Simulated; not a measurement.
# Bi2Pd4O8Li2, PBE: a self-consistent calculation at fixed positions

Program: an electronic-structure code (development build), plane waves with its own PAW datasets. The cell is strained, with displaced atoms. It was generated, and needn't be a real material.

## Input

Lengths are in Å, energies in eV and positions fractional. Keys for the starting density, mixing and convergence are left out.

```yaml
crystal:
  lattice:
    - [6.90207, 0.016572, 0.00239]
    - [0.016572, 6.909355, -0.012254]
    - [0.001506, -0.007723, 4.354407]
  atoms:
    - { symbol: Bi, position: [0.239537, 0.250404, 0.460289] }
    - { symbol: Bi, position: [0.749864, 0.736092, 0.522457] }
    - { symbol: Pd, position: [0.003984, 0.020425, 0.96251], spin: 1.0 }
    - { symbol: Pd, position: [0.488417, 0.995139, 0.004235], spin: 1.0 }
    - { symbol: Pd, position: [0.521459, 0.496328, 0.992888], spin: 1.0 }
    - { symbol: Pd, position: [0.017038, 0.504607, 0.026169], spin: 1.0 }
    - { symbol: O, position: [0.245246, 0.956342, 0.247313] }
    - { symbol: O, position: [0.509009, 0.278061, 0.248057] }
    - { symbol: O, position: [0.279916, 0.516585, 0.241589] }
    - { symbol: O, position: [0.017287, 0.259414, 0.223129] }
    - { symbol: O, position: [0.76224, 0.053251, 0.790957] }
    - { symbol: O, position: [0.00208, 0.750531, 0.797496] }
    - { symbol: O, position: [0.752682, 0.498079, 0.744911] }
    - { symbol: O, position: [0.461744, 0.762239, 0.794043] }
    - { symbol: Li, position: [0.726025, 0.266781, 0.464774] }
    - { symbol: Li, position: [0.23414, 0.764277, 0.494841] }
kpoints:
  mp_grid: { grid: [3, 3, 4], shift: [0.5, 0.5, 0.0] }
magnetization:
  spin_polarized: true
scf:
  occupations: { method: fermi_dirac, width: 0.0828 }
hamiltonian:
  pseudopotentials: { kind: paw }
  xc: pbe
basis:
  ecutwfc: 420
```

## Result

- Free energy: -57625.0410 eV per cell, -3601.5651 eV per atom (its zero depends on the PAW datasets)
- Energy extrapolated to zero smearing: -57625.0351 eV per cell
- Valence electrons: 156
- k-points at the start of the run: 19
- Spin: collinear, with every site's spin moment under 0.01 μB

Electrons near each atom are the smooth valence density's integral over a sphere (radii in Å: Bi 1.40, Pd 1.40, O 0.95, Li 1.40). The spheres may overlap, only waves up to 11 Å⁻¹ are summed, and the values aren't ionic charges.

| Atom | Electrons |
|---|---|
| Bi 1 | 13.41 |
| Bi 2 | 13.09 |
| Pd 3 | 17.84 |
| Pd 4 | 17.63 |
| Pd 5 | 17.91 |
| Pd 6 | 17.69 |
| O 7 | 5.69 |
| O 8 | 5.78 |
| O 9 | 5.72 |
| O 10 | 5.92 |
| O 11 | 5.67 |
| O 12 | 5.74 |
| O 13 | 5.83 |
| O 14 | 5.70 |
| Li 15 | 3.63 |
| Li 16 | 3.91 |

Long-wave Fourier components of the smooth valence density, as its integral over the cell times exp(-iG·r), in electrons:

| h k l | d, Å | Re | Im |
|---|---|---|---|
| 0 1 0 | 6.909 | -2.62 | -1.24 |
| 1 0 0 | 6.902 | 0.51 | -2.81 |
| 1 1 0 | 4.895 | -11.2 | -5.44 |
| 1 -1 0 | 4.871 | 14.4 | -1.82 |
| 0 0 1 | 4.354 | 37.0 | -0.93 |
| 0 1 -1 | 3.690 | 20.7 | -5.29 |
| 1 0 1 | 3.684 | -21.8 | 1.39 |
| 1 0 -1 | 3.682 | 21.9 | -2.76 |
| 0 1 1 | 3.678 | -17.2 | 5.68 |
| 0 2 0 | 3.455 | 27.2 | -1.68 |
| 2 0 0 | 3.451 | 27.9 | -4.23 |
| 1 1 -1 | 3.257 | 11.9 | -6.48 |
| 1 -1 1 | 3.251 | -13.2 | 5.35 |
| 1 1 1 | 3.250 | 14.3 | 4.78 |

This state isn't known to be the ground state.
